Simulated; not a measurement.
# Cd2Sb4Ni8, a composed functional: a self-consistent calculation at fixed positions

Program: an electronic-structure code (development build), plane waves with its own PAW datasets. The cell is a known structure type with other elements put in, then strained and with its atoms displaced. It was generated, and needn't be a real material.

## Input

Lengths are in Å, energies in eV and positions fractional. Keys for the starting density, mixing and convergence are left out.

```yaml
crystal:
  lattice:
    - [-0.126855, 4.968587, 5.020002]
    - [4.909076, 0.000493, 4.892653]
    - [4.870054, 4.802217, 0.039515]
  atoms:
    - { symbol: Cd, position: [0.004685, 0.011452, 0.998346] }
    - { symbol: Cd, position: [0.245029, 0.245263, 0.24914] }
    - { symbol: Sb, position: [0.63851, 0.607763, 0.623508] }
    - { symbol: Sb, position: [0.131892, 0.613966, 0.615997] }
    - { symbol: Sb, position: [0.62789, 0.63516, 0.125207] }
    - { symbol: Sb, position: [0.625684, 0.128611, 0.618814] }
    - { symbol: Ni, position: [0.372332, 0.394167, 0.388195] }
    - { symbol: Ni, position: [0.409904, 0.844963, 0.879242] }
    - { symbol: Ni, position: [0.381496, 0.396878, 0.829273] }
    - { symbol: Ni, position: [0.859211, 0.422076, 0.87326] }
    - { symbol: Ni, position: [0.843592, 0.372939, 0.393985] }
    - { symbol: Ni, position: [0.864298, 0.861094, 0.85929] }
    - { symbol: Ni, position: [0.366409, 0.832564, 0.403171] }
    - { symbol: Ni, position: [0.853742, 0.849929, 0.422555] }
kpoints:
  mp_grid: { grid: [3, 3, 3], shift: [0.0, 0.0, 0.5] }
magnetization:
  spin_polarized: false
scf:
  occupations: { method: fermi_dirac }
  lower_state_search: "off"
hamiltonian:
  pseudopotentials: { kind: paw }
  xc: { exchange: rpbe, correlation: lda }
basis:
  ecutwfc: 420
```

## Result

- Free energy: -89828.7132 eV per cell, -6416.3367 eV per atom (its zero depends on the PAW datasets)
- Energy extrapolated to zero smearing: -89828.5882 eV per cell
- Valence electrons: 244
- k-points at the start of the run: 14
- Spin: not polarised

Electrons near each atom are the smooth valence density's integral over a sphere (radii in Å: Cd 1.40, Sb 1.40, Ni 1.38). The spheres may overlap, only waves up to 11 Å⁻¹ are summed, and the values aren't ionic charges.

| Atom | Electrons |
|---|---|
| Cd 1 | 19.02 |
| Cd 2 | 19.08 |
| Sb 3 | 13.75 |
| Sb 4 | 13.88 |
| Sb 5 | 13.75 |
| Sb 6 | 13.67 |
| Ni 7 | 18.09 |
| Ni 8 | 17.94 |
| Ni 9 | 18.11 |
| Ni 10 | 18.16 |
| Ni 11 | 18.13 |
| Ni 12 | 17.99 |
| Ni 13 | 18.09 |
| Ni 14 | 18.09 |

Long-wave Fourier components of the smooth valence density, as its integral over the cell times exp(-iG·r), in electrons:

| h k l | d, Å | Re | Im |
|---|---|---|---|
| 1 0 0 | 5.849 | -7.25 | 8.22 |
| 1 1 1 | 5.652 | -13.4 | -13.8 |
| 0 1 0 | 5.651 | -15.3 | 11.9 |
| 0 0 1 | 5.590 | -12.8 | 11.8 |
| 0 1 1 | 4.950 | -0.06 | -1.35 |
| 1 1 0 | 4.934 | 1.47 | -2.44 |
| 1 0 1 | 4.881 | -3.18 | -0.12 |
| 1 -1 0 | 3.535 | 32.2 | 3.50 |
| 2 1 1 | 3.530 | 31.1 | 0.99 |
| 1 0 -1 | 3.525 | 32.2 | 2.07 |
| 1 2 1 | 3.465 | 33.0 | 3.42 |
| 1 1 2 | 3.419 | 32.0 | -4.82 |
| 0 1 -1 | 3.413 | 33.4 | 3.55 |
| 1 -1 -1 | 3.032 | 22.0 | 20.5 |

This state isn't known to be the ground state.
